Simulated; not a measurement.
# N6Mg6B2, a composed functional: a self-consistent calculation at fixed positions

Program: an electronic-structure code (development build), plane waves with its own PAW datasets. The cell is strained, with displaced atoms. It was generated, and needn't be a real material.

## Input

Lengths are in Å, energies in eV and positions fractional. Keys for the starting density, mixing and convergence are left out.

```yaml
crystal:
  lattice:
    - [1.71473, 2.968763, 0.010805]
    - [-1.864678, 3.055341, 0.009485]
    - [0.005972, 0.052996, 15.604179]
  atoms:
    - { symbol: "N", position: [0.325081, 0.346495, 0.251707] }
    - { symbol: "N", position: [0.6623, 0.676534, 0.749752] }
    - { symbol: "N", position: [0.986909, 0.999595, 0.082741] }
    - { symbol: "N", position: [0.002141, 0.005185, 0.583658] }
    - { symbol: "N", position: [0.014006, 0.995438, 0.415035] }
    - { symbol: "N", position: [0.00959, 0.002782, 0.916779] }
    - { symbol: Mg, position: [0.328549, 0.339724, 0.124144] }
    - { symbol: Mg, position: [0.659143, 0.662086, 0.625038] }
    - { symbol: Mg, position: [0.327808, 0.343368, 0.37792] }
    - { symbol: Mg, position: [0.669471, 0.660304, 0.875132] }
    - { symbol: Mg, position: [0.994456, 0.017072, 0.249896] }
    - { symbol: Mg, position: [0.006961, 0.00024, 0.750355] }
    - { symbol: B, position: [0.013575, 0.994065, 0.001062] }
    - { symbol: B, position: [0.000455, 0.992723, 0.500037] }
kpoints:
  mp_grid: { grid: [6, 6, 2], shift: [0.5, 0.0, 0.5] }
magnetization:
  spin_polarized: false
scf:
  occupations: { method: cold, width: 0.016 }
  lower_state_search: "off"
hamiltonian:
  pseudopotentials: { kind: paw }
  xc: { exchange: { b88: 0.79, slater: 0.21 }, correlation: vwn5 }
basis:
  ecutwfc: 420
```

## Result

- Free energy: -14241.7075 eV per cell, -1017.2648 eV per atom (its zero depends on the PAW datasets)
- Energy extrapolated to zero smearing: -14241.7075 eV per cell
- Valence electrons: 96
- k-points at the start of the run: 36
- Spin: not polarised

Electrons near each atom are the smooth valence density's integral over a sphere (radii in Å: N 1.02, Mg 1.40, B 1.15). The spheres may overlap, only waves up to 11 Å⁻¹ are summed, and the values aren't ionic charges.

| Atom | Electrons |
|---|---|
| N 1 | 5.05 |
| N 2 | 5.07 |
| N 3 | 5.30 |
| N 4 | 5.26 |
| N 5 | 5.24 |
| N 6 | 5.25 |
| Mg 7 | 9.54 |
| Mg 8 | 9.61 |
| Mg 9 | 9.61 |
| Mg 10 | 9.59 |
| Mg 11 | 9.63 |
| Mg 12 | 9.64 |
| B 13 | 4.76 |
| B 14 | 4.60 |

Long-wave Fourier components of the smooth valence density, as its integral over the cell times exp(-iG·r), in electrons:

| h k l | d, Å | Re | Im |
|---|---|---|---|
| 0 0 1 | 15.604 | -0.07 | 0.12 |
| 0 0 2 | 7.802 | -13.3 | 0.15 |
| 0 0 3 | 5.201 | 0.12 | -0.43 |
| 0 0 4 | 3.901 | -12.0 | 0.10 |
| 0 1 0 | 3.143 | 12.7 | -0.32 |
| 0 0 5 | 3.121 | 0.30 | -0.56 |
| 0 1 1 | 3.083 | -24.0 | 0.51 |
| 0 1 -1 | 3.079 | 24.4 | -0.62 |
| 1 0 0 | 3.010 | 13.5 | -0.95 |
| 1 1 0 | 3.009 | 14.0 | -1.29 |
| 1 1 1 | 2.959 | 23.7 | 0.22 |
| 1 0 1 | 2.958 | -22.6 | -0.18 |
| 1 0 -1 | 2.953 | 23.3 | 1.30 |
| 1 1 -1 | 2.951 | -24.1 | 0.24 |

This state isn't known to be the ground state.
